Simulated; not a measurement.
# YbBr6LiRb2, r2SCAN +U: a self-consistent calculation at fixed positions

Program: an electronic-structure code (development build), plane waves with its own PAW datasets. The cell is a known structure type with other elements put in, at an estimated volume. It was generated, and needn't be a real material.

## Input

Lengths are in Å, energies in eV and positions fractional. Keys for the starting density, mixing and convergence are left out.

```yaml
crystal:
  lattice:
    - [0.0, 7.68022467, 0.0]
    - [7.68022467, 0.0, 0.0]
    - [3.84011234, 3.84011234, -5.50254892]
  atoms:
    - { symbol: Yb, position: [0.0, 0.0, 0.0], spin: 1.0 }
    - { symbol: Br, position: [0.2501, 0.2501, 0.4998] }
    - { symbol: Br, position: [0.7499, 0.7499, 0.5002] }
    - { symbol: Li, position: [0.5, 0.5, 0.0] }
    - { symbol: Br, position: [0.2507, 0.2507, 0.0] }
    - { symbol: Br, position: [0.2507, 0.7493, 0.0] }
    - { symbol: Br, position: [0.7493, 0.7493, 0.0] }
    - { symbol: Br, position: [0.7493, 0.2507, 0.0] }
    - { symbol: Rb, position: [0.75, 0.25, 0.5] }
    - { symbol: Rb, position: [0.25, 0.75, 0.5] }
kpoints:
  mp_grid: { grid: [3, 3, 3], shift: [0.0, 0.0, 0.0] }
magnetization:
  spin_polarized: true
scf:
  occupations: { method: fermi_dirac, width: 0.129 }
hamiltonian:
  pseudopotentials: { kind: paw }
  xc: r2scan
  hubbard:
    projectors: all-electron-ortho-atomic
    sites: [{ species: Yb, l: f, u_eff: 3.57 }]
basis:
  ecutwfc: 500
```

## Result

- Free energy: -37343.1822 eV per cell, -3734.3182 eV per atom (its zero depends on the PAW datasets)
- Energy extrapolated to zero smearing: -37343.1587 eV per cell
- Valence electrons: 87
- k-points at the start of the run: 14 (the crystal's symmetry wasn't imposed)
- Spin: collinear
- Total spin moment of the cell: about 1.0 μB

Electrons near each atom are the smooth valence density's integral over a sphere (radii in Å: Yb 1.40, Br 1.40, Li 1.40, Rb 1.40). The spheres may overlap, only waves up to 11 Å⁻¹ are summed, and the values aren't ionic charges. The spin moments are the program's own, from other spheres that don't overlap.

| Atom | Electrons | Spin moment, μB |
|---|---|---|
| Yb 1 | 21.85 | 0.92 |
| Br 2 | 6.15 | 0.01 |
| Br 3 | 6.15 | 0.01 |
| Li 4 | 2.51 | 0.00 |
| Br 5 | 6.15 | 0.01 |
| Br 6 | 6.15 | 0.01 |
| Br 7 | 6.15 | 0.01 |
| Br 8 | 6.15 | 0.01 |
| Rb 9 | 7.43 | 0.00 |
| Rb 10 | 7.43 | 0.00 |

Eigenvalues of the Hubbard occupation matrices (spin up; spin down):

- Yb 1 4f: 1.00 1.00 1.00 1.00 1.00 1.00 1.00; 0.10 1.00 1.00 1.00 1.00 1.00 1.00

Long-wave Fourier components of the smooth valence density, as its integral over the cell times exp(-iG·r), in electrons:

| h k l | d, Å | Re | Im |
|---|---|---|---|
| 0 1 1 | 6.298 | 18.8 | 0.00 |
| 1 0 1 | 6.298 | 18.8 | 0.00 |
| 0 1 0 | 6.298 | 18.8 | 0.00 |
| 1 0 0 | 6.298 | 18.8 | 0.00 |
| 0 0 1 | 5.503 | 20.4 | 0.00 |
| 1 1 1 | 5.431 | 20.3 | 0.00 |
| 1 -1 0 | 5.431 | 20.3 | 0.00 |
| 1 1 2 | 3.865 | 22.8 | 0.00 |
| 1 -1 1 | 3.865 | 22.7 | 0.00 |
| 1 -1 -1 | 3.865 | 22.8 | 0.00 |
| 1 1 0 | 3.865 | 22.7 | 0.00 |
| 0 2 1 | 3.840 | 22.7 | 0.00 |
| 2 0 1 | 3.840 | 22.7 | 0.00 |
| 0 1 2 | 3.310 | 15.2 | 0.00 |

This state isn't known to be the ground state.
